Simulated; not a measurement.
# Br8Pa2, PBE: a self-consistent calculation at fixed positions

Program: an electronic-structure code (development build), plane waves with its own PAW datasets. The cell is strained, with displaced atoms. It was generated, and needn't be a real material.

## Input

Lengths are in Å, energies in eV and positions fractional. Keys for the starting density, mixing and convergence are left out.

```yaml
crystal:
  lattice:
    - [-4.568505, 4.442345, 4.103485]
    - [4.471428, -4.365172, 3.910249]
    - [4.527625, 4.324292, -4.017904]
  atoms:
    - { symbol: Br, position: [0.340773, 0.800758, 0.541394] }
    - { symbol: Br, position: [0.803404, 0.754037, 0.446139] }
    - { symbol: Br, position: [0.73623, 0.792056, 0.934008] }
    - { symbol: Br, position: [0.791507, 0.356264, 0.035749] }
    - { symbol: Br, position: [0.635328, 0.171053, 0.459535] }
    - { symbol: Br, position: [0.198547, 0.628637, 0.948207] }
    - { symbol: Br, position: [0.248763, 0.201663, 0.058294] }
    - { symbol: Br, position: [0.183186, 0.250334, 0.55019] }
    - { symbol: Pa, position: [0.128514, 0.872189, 0.242065] }
    - { symbol: Pa, position: [0.874426, 0.130085, 0.760118] }
kpoints:
  mp_grid: { grid: [3, 3, 3], shift: [0.0, 0.5, 0.0] }
magnetization:
  spin_polarized: false
scf:
  occupations: { method: fermi_dirac }
  lower_state_search: "off"
hamiltonian:
  pseudopotentials: { kind: paw }
  xc: pbe
basis:
  ecutwfc: 420
```

## Result

- Free energy: -49574.5365 eV per cell, -4957.4536 eV per atom (its zero depends on the PAW datasets)
- Energy extrapolated to zero smearing: -49574.2403 eV per cell
- Valence electrons: 82
- k-points at the start of the run: 14
- Spin: not polarised

Electrons near each atom are the smooth valence density's integral over a sphere (radii in Å: Br 1.40, Pa 1.40). The spheres may overlap, only waves up to 11 Å⁻¹ are summed, and the values aren't ionic charges.

| Atom | Electrons |
|---|---|
| Br 1 | 6.19 |
| Br 2 | 6.11 |
| Br 3 | 6.13 |
| Br 4 | 6.16 |
| Br 5 | 6.24 |
| Br 6 | 6.14 |
| Br 7 | 6.16 |
| Br 8 | 6.11 |
| Pa 9 | 9.69 |
| Pa 10 | 9.76 |

Long-wave Fourier components of the smooth valence density, as its integral over the cell times exp(-iG·r), in electrons:

| h k l | d, Å | Re | Im |
|---|---|---|---|
| 1 -1 0 | 6.306 | -0.70 | 1.25 |
| 0 0 1 | 6.251 | 0.73 | 0.73 |
| 1 0 -1 | 6.055 | 15.5 | 0.17 |
| 1 0 0 | 5.971 | 13.6 | -0.36 |
| 0 1 0 | 5.913 | 13.5 | 0.03 |
| 0 1 -1 | 5.857 | -16.1 | -0.09 |
| 1 -1 -1 | 4.498 | 19.7 | 0.18 |
| 1 -1 1 | 4.383 | -18.3 | -0.55 |
| 1 1 -1 | 4.005 | 0.70 | -0.98 |
| 2 -1 -1 | 3.635 | -0.16 | -1.00 |
| 1 0 -2 | 3.588 | 1.17 | 0.13 |
| 2 -1 0 | 3.585 | 0.02 | 0.81 |
| 0 1 1 | 3.552 | 0.07 | -1.19 |
| 1 -2 0 | 3.548 | -1.96 | -0.49 |

This state isn't known to be the ground state.
